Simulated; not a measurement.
# Sm2Bi2, r2SCAN: a self-consistent calculation at fixed positions

Program: an electronic-structure code (development build), plane waves with its own PAW datasets. The cell is strained, with displaced atoms. It was generated, and needn't be a real material.

## Input

Lengths are in Å, energies in eV and positions fractional. Keys for the starting density, mixing and convergence are left out.

```yaml
crystal:
  lattice:
    - [-3.235752, -0.040475, 3.239124]
    - [3.220039, 0.02842, 3.223411]
    - [0.068895, 6.533913, -0.012056]
  atoms:
    - { symbol: Sm, position: [0.985595, 0.024301, 0.012006] }
    - { symbol: Sm, position: [0.511417, 0.486189, 0.505855] }
    - { symbol: Bi, position: [0.96456, 0.01252, 0.484728] }
    - { symbol: Bi, position: [0.518305, 0.477648, 0.02509] }
kpoints:
  mp_grid: { grid: [4, 4, 3], shift: [0.5, 0.0, 0.5] }
magnetization:
  spin_polarized: false
scf:
  occupations: { method: fermi_dirac }
  lower_state_search: standard
hamiltonian:
  pseudopotentials: { kind: paw }
  xc: r2scan
basis:
  ecutwfc: 500
```

## Result

- Free energy: -41332.2654 eV per cell, -10333.0664 eV per atom (its zero depends on the PAW datasets)
- Energy extrapolated to zero smearing: -41332.1007 eV per cell
- Valence electrons: 62
- k-points at the start of the run: 24
- Spin: not polarised

Electrons near each atom are the smooth valence density's integral over a sphere (radii in Å: Sm 1.40, Bi 1.40). The spheres may overlap, only waves up to 11 Å⁻¹ are summed, and the values aren't ionic charges.

| Atom | Electrons |
|---|---|
| Sm 1 | 13.64 |
| Sm 2 | 13.64 |
| Bi 3 | 13.08 |
| Bi 4 | 13.08 |

Long-wave Fourier components of the smooth valence density, as the integral over the cell of the density times exp(-iG·r), in electrons:

| h k l | d, Å | Re | Im |
|---|---|---|---|
| 0 0 1 | 6.533 | -0.13 | -3.83 |
| 1 0 0 | 4.578 | -0.22 | 5.71 |
| 0 1 0 | 4.556 | -0.01 | -5.28 |
| 1 0 -1 | 3.780 | 1.09 | -0.31 |
| 0 1 1 | 3.759 | 0.83 | -1.84 |
| 1 0 1 | 3.718 | 1.91 | -1.40 |
| 0 1 -1 | 3.715 | 1.58 | -0.70 |
| 0 0 2 | 3.266 | 35.3 | -3.12 |
| 1 1 0 | 3.231 | 35.5 | 1.02 |
| 1 -1 0 | 3.227 | 34.5 | 1.14 |
| 1 -1 -1 | 2.918 | -0.24 | 1.36 |
| 1 1 -1 | 2.901 | -0.11 | 0.71 |
| 1 1 1 | 2.892 | 0.07 | -3.77 |
| 1 -1 1 | 2.869 | -0.01 | -2.97 |

This state isn't known to be the ground state. Spin polarisation was switched off, and a magnetic state may lie much lower.
